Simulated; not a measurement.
# Ba2S6Ga2, a composed functional: a self-consistent calculation at fixed positions

Program: an electronic-structure code (development build), plane waves with its own PAW datasets. The cell is a known structure type with other elements put in, then strained and with its atoms displaced. It was generated, and needn't be a real material.

## Input

Lengths are in Å, energies in eV and positions fractional. Keys for the starting density, mixing and convergence are left out.

```yaml
crystal:
  lattice:
    - [6.803393, -0.13667, -0.117065]
    - [-3.520056, 5.849431, -0.129143]
    - [-0.100089, -0.185283, 5.400837]
  atoms:
    - { symbol: Ba, position: [0.669124, 0.323286, 0.235234] }
    - { symbol: Ba, position: [0.347618, 0.671409, 0.745355] }
    - { symbol: S, position: [0.153726, 0.820959, 0.245425] }
    - { symbol: S, position: [0.323858, 0.1695, 0.756331] }
    - { symbol: S, position: [0.173142, 0.326904, 0.246267] }
    - { symbol: S, position: [0.824009, 0.146606, 0.757619] }
    - { symbol: S, position: [0.668275, 0.824944, 0.250347] }
    - { symbol: S, position: [0.848667, 0.671048, 0.751549] }
    - { symbol: Ga, position: [0.00029, 0.010839, 0.514878] }
    - { symbol: Ga, position: [0.973468, 0.986275, 0.016486] }
kpoints:
  mp_grid: { grid: [3, 3, 4], shift: [0.0, 0.0, 0.0] }
magnetization:
  spin_polarized: false
scf:
  occupations: { method: gaussian, width: 0.1483 }
  lower_state_search: "off"
hamiltonian:
  pseudopotentials: { kind: paw }
  xc: { exchange: r2scan, correlation: pbe }
basis:
  ecutwfc: 500
```

## Result

- Free energy: -24953.5482 eV per cell, -2495.3548 eV per atom (its zero depends on the PAW datasets)
- Energy extrapolated to zero smearing: -24953.4973 eV per cell
- Valence electrons: 82
- k-points at the start of the run: 19
- Spin: not polarised

Electrons near each atom are the smooth valence density's integral over a sphere (radii in Å: Ba 1.40, S 1.32, Ga 1.40). The spheres may overlap, only waves up to 11 Å⁻¹ are summed, and the values aren't ionic charges.

| Atom | Electrons |
|---|---|
| Ba 1 | 7.33 |
| Ba 2 | 7.34 |
| S 3 | 5.36 |
| S 4 | 5.42 |
| S 5 | 5.44 |
| S 6 | 5.50 |
| S 7 | 5.50 |
| S 8 | 5.41 |
| Ga 9 | 12.57 |
| Ga 10 | 12.68 |

Long-wave Fourier components of the smooth valence density, as its integral over the cell times exp(-iG·r), in electrons:

| h k l | d, Å | Re | Im |
|---|---|---|---|
| 1 -1 0 | 5.967 | 21.6 | 2.04 |
| 0 1 0 | 5.767 | 21.4 | 0.66 |
| 1 0 0 | 5.749 | 20.7 | 2.16 |
| 0 0 1 | 5.389 | 1.13 | -0.10 |
| 0 1 -1 | 4.078 | 2.48 | 0.28 |
| 1 0 -1 | 4.068 | -2.71 | 2.59 |
| 1 -1 1 | 4.003 | -2.84 | -0.15 |
| 1 -1 -1 | 3.996 | 2.41 | -0.65 |
| 0 1 1 | 3.811 | -2.18 | 1.26 |
| 1 0 1 | 3.809 | 2.14 | 1.70 |
| 1 -2 0 | 3.409 | 20.9 | 1.87 |
| 2 -1 0 | 3.398 | 20.5 | 0.63 |
| 1 1 0 | 3.287 | 20.1 | 2.59 |
| 2 -2 0 | 2.983 | 7.15 | 3.64 |

This state isn't known to be the ground state.
